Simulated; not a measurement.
# S6Tl4Sn2, PBE: a self-consistent calculation at fixed positions

Program: an electronic-structure code (development build), plane waves with its own PAW datasets. The cell is strained, with displaced atoms. It was generated, and needn't be a real material.

## Input

Lengths are in Å, energies in eV and positions fractional. Keys for the starting density, mixing and convergence are left out.

```yaml
crystal:
  lattice:
    - [-0.036318, 3.789073, -0.014704]
    - [11.475024, -2.003647, -0.016026]
    - [0.532192, 0.023311, -7.352635]
  atoms:
    - { symbol: S, position: [0.142453, 0.164349, 0.998876] }
    - { symbol: S, position: [0.900465, 0.819422, 0.987098] }
    - { symbol: Tl, position: [0.54021, 0.996066, 0.74723] }
    - { symbol: Tl, position: [0.500034, 0.008806, 0.250386] }
    - { symbol: Tl, position: [0.361517, 0.661394, 0.799939] }
    - { symbol: Tl, position: [0.666908, 0.325478, 0.204741] }
    - { symbol: Sn, position: [0.129751, 0.318962, 0.741793] }
    - { symbol: Sn, position: [0.88378, 0.697957, 0.26953] }
    - { symbol: S, position: [0.097232, 0.176133, 0.485545] }
    - { symbol: S, position: [0.867941, 0.821496, 0.521584] }
    - { symbol: S, position: [0.738624, 0.422117, 0.709804] }
    - { symbol: S, position: [0.255043, 0.587042, 0.276594] }
kpoints:
  mp_grid: { grid: [5, 2, 3], shift: [0.5, 0.0, 0.5] }
magnetization:
  spin_polarized: false
scf:
  occupations: { method: fermi_dirac }
  lower_state_search: "off"
hamiltonian:
  pseudopotentials: { kind: paw }
  xc: pbe
basis:
  ecutwfc: 420
```

## Result

- Free energy: -63238.9555 eV per cell, -5269.9130 eV per atom (its zero depends on the PAW datasets)
- Energy extrapolated to zero smearing: -63238.9511 eV per cell
- Valence electrons: 116
- k-points at the start of the run: 16
- Spin: not polarised

Electrons near each atom are the smooth valence density's integral over a sphere (radii in Å: S 1.32, Tl 1.40, Sn 1.40). The spheres may overlap, only waves up to 11 Å⁻¹ are summed, and the values aren't ionic charges.

| Atom | Electrons |
|---|---|
| S 1 | 5.22 |
| S 2 | 5.27 |
| Tl 3 | 11.15 |
| Tl 4 | 11.14 |
| Tl 5 | 11.17 |
| Tl 6 | 11.16 |
| Sn 7 | 12.57 |
| Sn 8 | 12.64 |
| S 9 | 5.18 |
| S 10 | 5.24 |
| S 11 | 5.65 |
| S 12 | 5.63 |

Long-wave Fourier components of the smooth valence density, as its integral over the cell times exp(-iG·r), in electrons:

| h k l | d, Å | Re | Im |
|---|---|---|---|
| 0 1 0 | 11.424 | 3.18 | 0.26 |
| 0 0 1 | 7.351 | 2.18 | 0.57 |
| 0 1 1 | 6.402 | 5.80 | -1.94 |
| 0 1 -1 | 5.983 | -6.89 | 1.30 |
| 0 2 0 | 5.712 | -13.1 | -0.75 |
| 0 2 1 | 4.682 | -10.5 | 2.16 |
| 0 2 -1 | 4.356 | 5.95 | -3.56 |
| 0 3 0 | 3.808 | 36.5 | -2.63 |
| 1 -1 0 | 3.749 | -6.58 | 2.13 |
| 1 0 0 | 3.726 | -2.48 | 2.24 |
| 0 0 2 | 3.676 | -41.0 | 1.24 |
| 0 1 2 | 3.577 | -2.70 | 0.01 |
| 0 3 1 | 3.489 | 0.82 | 0.81 |
| 0 1 -2 | 3.426 | 19.1 | 0.91 |

This state isn't known to be the ground state.
